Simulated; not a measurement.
# Mg3Ge2F8, a composed functional: a self-consistent calculation at fixed positions

Program: an electronic-structure code (development build), plane waves with its own PAW datasets. The cell is a crystal's, with a point defect. It was generated, and needn't be a real material.

## Input

Lengths are in Å, energies in eV and positions fractional. Keys for the starting density, mixing and convergence are left out.

```yaml
crystal:
  lattice:
    - [0.264785, 4.236836, 4.349523]
    - [4.588924, 0.100615, 4.513693]
    - [4.524156, 4.336238, 0.165384]
  atoms:
    - { symbol: Mg, position: [0.471973, 0.984354, 0.008374] }
    - { symbol: Mg, position: [0.947351, 0.998215, 0.541817] }
    - { symbol: Mg, position: [0.002765, 0.509208, 0.976506] }
    - { symbol: Ge, position: [0.591606, 0.684487, 0.610015] }
    - { symbol: Ge, position: [0.320582, 0.410834, 0.374] }
    - { symbol: F, position: [0.739713, 0.75673, 0.244402] }
    - { symbol: F, position: [0.253013, 0.762977, 0.262762] }
    - { symbol: F, position: [0.773754, 0.749684, 0.737512] }
    - { symbol: F, position: [0.734722, 0.229362, 0.260795] }
    - { symbol: F, position: [0.754543, 0.257912, 0.726405] }
    - { symbol: F, position: [0.273811, 0.255149, 0.724423] }
    - { symbol: F, position: [0.290698, 0.713706, 0.722805] }
    - { symbol: F, position: [0.260029, 0.265493, 0.241852] }
kpoints:
  mp_grid: { grid: [4, 4, 4], shift: [0.5, 0.0, 0.5] }
magnetization:
  spin_polarized: false
scf:
  occupations: { method: fermi_dirac }
  lower_state_search: "off"
hamiltonian:
  pseudopotentials: { kind: paw }
  xc: { exchange: slater, correlation: lyp }
basis:
  ecutwfc: 420
```

## Result

- Free energy: -20315.3861 eV per cell, -1562.7220 eV per atom (its zero depends on the PAW datasets)
- Energy extrapolated to zero smearing: -20315.3342 eV per cell
- Valence electrons: 114
- k-points at the start of the run: 32
- Spin: not polarised

Electrons near each atom are the smooth valence density's integral over a sphere (radii in Å: Mg 1.40, Ge 1.40, F 0.96). The spheres may overlap, only waves up to 11 Å⁻¹ are summed, and the values aren't ionic charges.

| Atom | Electrons |
|---|---|
| Mg 1 | 9.40 |
| Mg 2 | 9.55 |
| Mg 3 | 9.26 |
| Ge 4 | 15.10 |
| Ge 5 | 14.16 |
| F 6 | 6.72 |
| F 7 | 6.75 |
| F 8 | 6.78 |
| F 9 | 6.67 |
| F 10 | 6.66 |
| F 11 | 6.76 |
| F 12 | 6.98 |
| F 13 | 6.73 |

Long-wave Fourier components of the smooth valence density, as its integral over the cell times exp(-iG·r), in electrons:

| h k l | d, Å | Re | Im |
|---|---|---|---|
| 1 1 1 | 5.203 | -8.47 | -2.60 |
| 0 1 0 | 5.045 | -7.25 | 5.71 |
| 0 0 1 | 4.955 | -12.6 | 1.80 |
| 1 0 0 | 4.804 | -9.59 | -2.65 |
| 0 1 1 | 4.411 | -7.98 | -0.82 |
| 1 1 0 | 4.340 | -11.3 | 4.20 |
| 1 0 1 | 4.233 | -8.58 | 0.03 |
| 1 2 1 | 3.217 | -25.4 | -3.76 |
| 1 1 2 | 3.127 | -26.1 | -6.52 |
| 0 1 -1 | 3.034 | 11.3 | -3.31 |
| 2 1 1 | 3.027 | -25.4 | -6.30 |
| 1 -1 0 | 2.986 | 9.11 | 13.4 |
| 1 0 -1 | 2.984 | 13.4 | -2.13 |
| 1 2 2 | 2.739 | 16.1 | -3.43 |

This state isn't known to be the ground state.
